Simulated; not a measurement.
# MgAlF5, BLYP: a self-consistent calculation at fixed positions

Program: an electronic-structure code (development build), plane waves with its own PAW datasets. The cell is strained, with displaced atoms. It was generated, and needn't be a real material.

## Input

Lengths are in Å, energies in eV and positions fractional. Keys for the starting density, mixing and convergence are left out.

```yaml
crystal:
  lattice:
    - [-0.003871, 0.047111, 3.605561]
    - [3.657071, -3.041326, 1.758102]
    - [3.518339, 2.872057, -1.766042]
  atoms:
    - { symbol: Mg, position: [0.984773, 0.004317, 0.992003] }
    - { symbol: Al, position: [0.013918, 0.511536, 0.477247] }
    - { symbol: F, position: [0.973946, 0.746235, 0.736462] }
    - { symbol: F, position: [0.001566, 0.262549, 0.264351] }
    - { symbol: F, position: [0.503017, 0.495842, 0.494266] }
    - { symbol: F, position: [0.696114, 0.78886, 0.208084] }
    - { symbol: F, position: [0.293301, 0.211319, 0.775785] }
kpoints:
  mp_grid: { grid: [6, 4, 4], shift: [0.0, 0.5, 0.5] }
magnetization:
  spin_polarized: false
scf:
  occupations: { method: fermi_dirac }
  lower_state_search: "off"
hamiltonian:
  pseudopotentials: { kind: paw }
  xc: blyp
basis:
  ecutwfc: 420
```

## Result

- Free energy: -6532.2271 eV per cell, -933.1753 eV per atom (its zero depends on the PAW datasets)
- Energy extrapolated to zero smearing: -6532.2271 eV per cell
- Valence electrons: 48
- k-points at the start of the run: 48
- Spin: not polarised

Electrons near each atom are the smooth valence density's integral over a sphere (radii in Å: Mg 1.40, Al 1.40, F 0.96). The spheres may overlap, only waves up to 11 Å⁻¹ are summed, and the values aren't ionic charges.

| Atom | Electrons |
|---|---|
| Mg 1 | 9.55 |
| Al 2 | 6.09 |
| F 3 | 6.83 |
| F 4 | 6.85 |
| F 5 | 6.85 |
| F 6 | 6.85 |
| F 7 | 6.81 |

Long-wave Fourier components of the smooth valence density, as its integral over the cell times exp(-iG·r), in electrons:

| h k l | d, Å | Re | Im |
|---|---|---|---|
| 0 1 0 | 4.691 | 2.93 | -0.30 |
| 0 0 1 | 4.477 | 2.12 | 0.19 |
| 0 1 1 | 3.585 | 14.1 | 1.57 |
| 1 0 -1 | 3.222 | 0.99 | 0.36 |
| 1 1 0 | 3.219 | -0.62 | 0.20 |
| 1 0 0 | 3.121 | 9.78 | 1.49 |
| 1 1 -1 | 3.048 | 11.4 | 0.75 |
| 0 1 -1 | 2.977 | 14.1 | -0.49 |
| 1 -1 -1 | 2.385 | -10.9 | -0.15 |
| 1 2 0 | 2.349 | -9.23 | -0.17 |
| 0 2 0 | 2.345 | -6.57 | 0.42 |
| 1 1 1 | 2.324 | -9.92 | -0.07 |
| 1 0 -2 | 2.296 | -8.54 | -0.36 |
| 0 2 1 | 2.255 | 5.75 | -0.39 |

This state isn't known to be the ground state.
